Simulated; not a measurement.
# EuRbO2, r2SCAN +U: a self-consistent calculation at fixed positions

Program: an electronic-structure code (development build), plane waves with its own PAW datasets. The cell is strained, with displaced atoms. It was generated, and needn't be a real material.

## Input

Lengths are in Å, energies in eV and positions fractional. Keys for the starting density, mixing and convergence are left out.

```yaml
crystal:
  lattice:
    - [3.549779, -0.031014, 0.016257]
    - [-1.801749, 3.029302, 0.020785]
    - [-1.754215, 1.080951, 6.294573]
  atoms:
    - { symbol: Eu, position: [0.482097, 0.515899, 0.491932] }
    - { symbol: Rb, position: [0.005686, 0.010103, 0.011284] }
    - { symbol: O, position: [0.150813, 0.765922, 0.617753] }
    - { symbol: O, position: [0.780223, 0.180411, 0.333904] }
kpoints:
  mp_grid: { grid: [6, 6, 3], shift: [0.0, 0.5, 0.0] }
magnetization:
  spin_polarized: false
scf:
  occupations: { method: fermi_dirac }
hamiltonian:
  pseudopotentials: { kind: paw }
  xc: r2scan
  hubbard:
    projectors: all-electron-ortho-atomic
    sites: [{ species: Eu, l: f, u_eff: 7.44 }]
basis:
  ecutwfc: 500
```

## Result

- Free energy: -13191.9415 eV per cell, -3297.9854 eV per atom (its zero depends on the PAW datasets)
- Energy extrapolated to zero smearing: -13191.9415 eV per cell
- Valence electrons: 38
- k-points at the start of the run: 54
- Spin: not polarised

Electrons near each atom are the smooth valence density's integral over a sphere (radii in Å: Eu 1.40, Rb 1.40, O 0.95). The spheres may overlap, only waves up to 11 Å⁻¹ are summed, and the values aren't ionic charges.

| Atom | Electrons |
|---|---|
| Eu 1 | 15.18 |
| Rb 2 | 7.52 |
| O 3 | 5.81 |
| O 4 | 5.79 |

Eigenvalues of the Hubbard occupation matrices (for one spin):

- Eu 1 4f: 0.00 0.01 0.01 0.04 1.00 1.00 1.00

Long-wave Fourier components of the smooth valence density, as its integral over the cell times exp(-iG·r), in electrons:

| h k l | d, Å | Re | Im |
|---|---|---|---|
| 0 0 1 | 6.292 | -14.5 | -2.37 |
| 0 0 2 | 3.146 | 12.3 | -0.24 |
| 1 -1 -1 | 3.043 | -5.30 | -1.15 |
| 1 0 0 | 3.005 | -1.74 | -0.45 |
| 0 1 0 | 2.966 | -2.91 | 1.07 |
| 1 -1 0 | 2.929 | 6.05 | 1.75 |
| 0 1 1 | 2.887 | 5.30 | -3.58 |
| 1 0 -1 | 2.874 | 4.47 | 0.14 |
| 1 -1 -2 | 2.583 | 17.8 | -0.17 |
| 1 0 1 | 2.574 | 15.1 | 2.42 |
| 0 1 -1 | 2.518 | 15.9 | -1.09 |
| 1 -1 1 | 2.386 | 2.83 | -0.59 |
| 0 1 2 | 2.377 | 1.22 | 2.46 |
| 1 0 -2 | 2.345 | 1.38 | -0.34 |

This state isn't known to be the ground state.
